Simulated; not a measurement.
# BrCr, r2SCAN: a self-consistent calculation at fixed positions

Program: an electronic-structure code (development build), plane waves with its own PAW datasets. The cell is a known structure type with other elements put in, at an estimated volume. It was generated, and needn't be a real material.

## Input

Lengths are in Å, energies in eV and positions fractional. Keys for the starting density, mixing and convergence are left out.

```yaml
crystal:
  lattice:
    - [3.518479, 0.0, 0.0]
    - [0.0, 3.518479, 0.0]
    - [0.0, 0.0, 3.518479]
  atoms:
    - { symbol: Br, position: [0.5, 0.5, 0.5] }
    - { symbol: Cr, position: [0.0, 0.0, 0.0] }
kpoints:
  mp_grid: { grid: [5, 5, 5], shift: [0.5, 0.5, 0.5] }
magnetization:
  spin_polarized: false
scf:
  occupations: { method: fermi_dirac }
  lower_state_search: "off"
hamiltonian:
  pseudopotentials: { kind: paw }
  xc: r2scan
basis:
  ecutwfc: 500
```

## Result

- Free energy: -6172.1181 eV per cell, -3086.0590 eV per atom (its zero depends on the PAW datasets)
- Energy extrapolated to zero smearing: -6172.0004 eV per cell
- Valence electrons: 21
- k-points at the start of the run: 10
- Spin: not polarised

Electrons near each atom are the smooth valence density's integral over a sphere (radii in Å: Br 1.40, Cr 1.40). The spheres may overlap, only waves up to 11 Å⁻¹ are summed, and the values aren't ionic charges.

| Atom | Electrons |
|---|---|
| Br 1 | 6.05 |
| Cr 2 | 12.70 |

Long-wave Fourier components of the smooth valence density, as its integral over the cell times exp(-iG·r), in electrons:

| h k l | d, Å | Re | Im |
|---|---|---|---|
| 0 0 1 | 3.518 | 6.62 | 0.00 |
| 0 1 0 | 3.518 | 6.62 | 0.00 |
| 1 0 0 | 3.518 | 6.62 | 0.00 |
| 0 1 1 | 2.488 | 10.0 | 0.00 |
| 0 1 -1 | 2.488 | 10.0 | 0.00 |
| 1 0 1 | 2.488 | 10.0 | 0.00 |
| 1 0 -1 | 2.488 | 10.0 | 0.00 |
| 1 1 0 | 2.488 | 10.0 | 0.00 |
| 1 -1 0 | 2.488 | 10.0 | 0.00 |
| 1 1 1 | 2.031 | 5.97 | 0.00 |
| 1 1 -1 | 2.031 | 5.97 | 0.00 |
| 1 -1 1 | 2.031 | 5.97 | 0.00 |
| 1 -1 -1 | 2.031 | 5.97 | 0.00 |
| 0 0 2 | 1.759 | 6.17 | 0.00 |

A later search on this cell and these settings reached a state 1.2 meV per atom lower, so the state above isn't the ground state.
